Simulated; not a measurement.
# C2Cl2O4Pb2, r2SCAN: a self-consistent calculation at fixed positions

Program: an electronic-structure code (development build), plane waves with its own PAW datasets. The cell is strained, with displaced atoms. It was generated, and needn't be a real material.

## Input

Lengths are in Å, energies in eV and positions fractional. Keys for the starting density, mixing and convergence are left out.

```yaml
crystal:
  lattice:
    - [3.091742, 2.983674, 0.015104]
    - [3.020505, -2.911592, -0.026699]
    - [0.90217, -0.056374, -9.376798]
  atoms:
    - { symbol: C, position: [0.638822, 0.355621, 0.495106] }
    - { symbol: C, position: [0.375, 0.635394, 0.496146] }
    - { symbol: Cl, position: [0.263899, 0.262767, 0.876695] }
    - { symbol: Cl, position: [0.742826, 0.735796, 0.118009] }
    - { symbol: O, position: [0.776919, 0.312889, 0.607239] }
    - { symbol: O, position: [0.663861, 0.195526, 0.392772] }
    - { symbol: O, position: [0.212409, 0.656701, 0.384655] }
    - { symbol: O, position: [0.319754, 0.786154, 0.611378] }
    - { symbol: Pb, position: [0.762896, 0.794223, 0.780917] }
    - { symbol: Pb, position: [0.231796, 0.237073, 0.226957] }
kpoints:
  mp_grid: { grid: [4, 4, 2], shift: [0.5, 0.0, 0.0] }
magnetization:
  spin_polarized: false
scf:
  occupations: { method: fermi_dirac, width: 0.0471 }
  lower_state_search: "off"
hamiltonian:
  pseudopotentials: { kind: paw }
  xc: r2scan
basis:
  ecutwfc: 500
```

## Result

- Free energy: -28788.9780 eV per cell, -2878.8978 eV per atom (its zero depends on the PAW datasets)
- Energy extrapolated to zero smearing: -28788.9780 eV per cell
- Valence electrons: 74
- k-points at the start of the run: 16
- Spin: not polarised

Electrons near each atom are the smooth valence density's integral over a sphere (radii in Å: C 1.06, Cl 1.28, O 0.95, Pb 1.40). The spheres may overlap, only waves up to 11 Å⁻¹ are summed, and the values aren't ionic charges.

| Atom | Electrons |
|---|---|
| C 1 | 5.80 |
| C 2 | 5.20 |
| Cl 3 | 6.20 |
| Cl 4 | 6.20 |
| O 5 | 6.00 |
| O 6 | 6.05 |
| O 7 | 5.93 |
| O 8 | 5.88 |
| Pb 9 | 11.69 |
| Pb 10 | 11.73 |

Long-wave Fourier components of the smooth valence density, as its integral over the cell times exp(-iG·r), in electrons:

| h k l | d, Å | Re | Im |
|---|---|---|---|
| 0 0 1 | 9.374 | -11.5 | -0.25 |
| 0 0 2 | 4.687 | -8.95 | 1.28 |
| 1 0 0 | 4.287 | -5.34 | 0.05 |
| 0 1 0 | 4.180 | -2.90 | -0.74 |
| 1 0 1 | 3.988 | -6.79 | -0.08 |
| 0 1 1 | 3.933 | -6.94 | 3.17 |
| 1 0 -1 | 3.815 | 17.5 | 0.63 |
| 0 1 -1 | 3.712 | 16.1 | -1.06 |
| 1 0 2 | 3.260 | -1.72 | 0.85 |
| 0 1 2 | 3.247 | -2.47 | 0.22 |
| 0 0 3 | 3.125 | -7.62 | 0.16 |
| 1 0 -2 | 3.075 | -7.90 | 1.67 |
| 1 1 0 | 3.041 | -3.98 | 2.81 |
| 0 1 -2 | 3.006 | -8.14 | -0.19 |

This state isn't known to be the ground state.
